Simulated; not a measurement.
# Cs2Cu4Be6, PBE: a self-consistent calculation at fixed positions

Program: an electronic-structure code (development build), plane waves with its own PAW datasets. The cell is a known structure type with other elements put in, at an estimated volume. It was generated, and needn't be a real material.

## Input

Lengths are in Å, energies in eV and positions fractional. Keys for the starting density, mixing and convergence are left out.

```yaml
crystal:
  lattice:
    - [4.118841, 5.152202, 0.0]
    - [4.118841, -5.152202, 0.0]
    - [0.0, 0.0, -4.851202]
  atoms:
    - { symbol: Cs, position: [0.678, 0.322, 0.75] }
    - { symbol: Cs, position: [0.322, 0.678, 0.25] }
    - { symbol: Cu, position: [0.844, 0.844, 0.0] }
    - { symbol: Cu, position: [0.156, 0.156, 0.5] }
    - { symbol: Cu, position: [0.156, 0.156, 0.0] }
    - { symbol: Cu, position: [0.844, 0.844, 0.5] }
    - { symbol: Be, position: [0.1181, 0.8819, 0.75] }
    - { symbol: Be, position: [0.8819, 0.1181, 0.25] }
    - { symbol: Be, position: [0.596, 0.8332, 0.75] }
    - { symbol: Be, position: [0.404, 0.1668, 0.25] }
    - { symbol: Be, position: [0.8332, 0.596, 0.25] }
    - { symbol: Be, position: [0.1668, 0.404, 0.75] }
kpoints:
  mp_grid: { grid: [3, 3, 4], shift: [0.5, 0.5, 0.5] }
magnetization:
  spin_polarized: false
scf:
  occupations: { method: fermi_dirac }
  lower_state_search: "off"
hamiltonian:
  pseudopotentials: { kind: paw }
  xc: pbe
basis:
  ecutwfc: 420
```

## Result

- Free energy: -38386.6927 eV per cell, -3198.8911 eV per atom (its zero depends on the PAW datasets)
- Energy extrapolated to zero smearing: -38386.6286 eV per cell
- Valence electrons: 106
- k-points at the start of the run: 8
- Spin: not polarised

Electrons near each atom are the smooth valence density's integral over a sphere (radii in Å: Cs 1.40, Cu 1.40, Be 1.31). The spheres may overlap, only waves up to 11 Å⁻¹ are summed, and the values aren't ionic charges.

| Atom | Electrons |
|---|---|
| Cs 1 | 6.76 |
| Cs 2 | 6.76 |
| Cu 3 | 19.07 |
| Cu 4 | 19.07 |
| Cu 5 | 19.07 |
| Cu 6 | 19.07 |
| Be 7 | 2.05 |
| Be 8 | 2.05 |
| Be 9 | 1.92 |
| Be 10 | 1.92 |
| Be 11 | 1.92 |
| Be 12 | 1.92 |

Long-wave Fourier components of the smooth valence density, as its integral over the cell times exp(-iG·r), in electrons:

| h k l | d, Å | Re | Im |
|---|---|---|---|
| 0 1 0 | 6.434 | 34.9 | 0.00 |
| 1 0 0 | 6.434 | 34.9 | 0.00 |
| 1 -1 0 | 5.152 | 62.1 | 0.00 |
| 1 1 0 | 4.119 | -16.8 | 0.00 |
| 0 1 1 | 3.874 | 6.33 | 0.00 |
| 0 1 -1 | 3.874 | -6.33 | 0.00 |
| 1 0 1 | 3.874 | -6.33 | 0.00 |
| 1 0 -1 | 3.874 | 6.33 | 0.00 |
| 1 -1 1 | 3.532 | 4.86 | 0.00 |
| 1 -1 -1 | 3.532 | -4.86 | 0.00 |
| 0 2 0 | 3.217 | -27.2 | 0.00 |
| 2 0 0 | 3.217 | -27.2 | 0.00 |
| 1 -2 0 | 3.170 | 39.2 | 0.00 |
| 2 -1 0 | 3.170 | 39.2 | 0.00 |

This state isn't known to be the ground state.
